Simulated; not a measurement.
# Rb4P6, r2SCAN: a self-consistent calculation at fixed positions

Program: an electronic-structure code (development build), plane waves with its own PAW datasets. The cell is a slab in vacuum. It was generated, and needn't be a real material.

## Input

Lengths are in Å, energies in eV and positions fractional. Keys for the starting density, mixing and convergence are left out.

```yaml
crystal:
  lattice:
    - [6.497483, 0.0, 0.0]
    - [3.122049, -8.0076, 0.0]
    - [0.0, 0.0, 13.461761]
  atoms:
    - { symbol: Rb, position: [0.669511, 0.08289, 0.144659] }
    - { symbol: Rb, position: [0.091294, 0.229899, 0.329753] }
    - { symbol: Rb, position: [0.743862, 0.546666, 0.106302] }
    - { symbol: Rb, position: [0.12405, 0.753249, 0.344788] }
    - { symbol: P, position: [0.126553, 0.19922, 0.075192] }
    - { symbol: P, position: [0.209689, 0.934405, 0.12339] }
    - { symbol: P, position: [0.651934, 0.180926, 0.405188] }
    - { symbol: P, position: [0.599729, 0.372969, 0.327289] }
    - { symbol: P, position: [0.684161, 0.575064, 0.380019] }
    - { symbol: P, position: [0.139666, 0.719595, 0.058788] }
kpoints:
  mp_grid: { grid: [3, 3, 1], shift: [0.5, 0.0, 0.0] }
magnetization:
  spin_polarized: false
scf:
  occupations: { method: gaussian, width: 0.0636 }
  lower_state_search: "off"
hamiltonian:
  pseudopotentials: { kind: paw }
  xc: r2scan
basis:
  ecutwfc: 500
```

## Result

- Free energy: -17666.6095 eV per cell, -1766.6610 eV per atom (its zero depends on the PAW datasets)
- Energy extrapolated to zero smearing: -17666.5976 eV per cell
- Valence electrons: 66
- k-points at the start of the run: 5
- Spin: not polarised

Electrons near each atom are the smooth valence density's integral over a sphere (radii in Å: Rb 1.40, P 1.39). The spheres may overlap, only waves up to 11 Å⁻¹ are summed, and the values aren't ionic charges.

| Atom | Electrons |
|---|---|
| Rb 1 | 7.47 |
| Rb 2 | 7.50 |
| Rb 3 | 7.46 |
| Rb 4 | 7.45 |
| P 5 | 4.30 |
| P 6 | 4.45 |
| P 7 | 4.76 |
| P 8 | 5.06 |
| P 9 | 4.41 |
| P 10 | 4.22 |

Long-wave Fourier components of the smooth valence density, as its integral over the cell times exp(-iG·r), in electrons:

| h k l | d, Å | Re | Im |
|---|---|---|---|
| 0 0 1 | 13.462 | 5.55 | -43.9 |
| 0 1 0 | 8.008 | -0.15 | -4.87 |
| 0 1 1 | 6.882 | -0.80 | 3.04 |
| 0 1 -1 | 6.882 | 8.26 | 3.85 |
| 0 0 2 | 6.731 | -1.89 | -0.14 |
| 1 0 0 | 6.054 | 6.43 | 3.99 |
| 1 1 0 | 5.987 | 9.00 | -4.71 |
| 1 0 1 | 5.521 | 5.17 | -4.65 |
| 1 0 -1 | 5.521 | -0.81 | 3.20 |
| 1 1 1 | 5.471 | -6.22 | -9.43 |
| 1 1 -1 | 5.471 | -0.38 | 2.97 |
| 0 1 2 | 5.152 | 1.22 | -2.85 |
| 0 1 -2 | 5.152 | -3.92 | 9.26 |
| 1 0 2 | 4.501 | 3.96 | 2.49 |

This state isn't known to be the ground state.
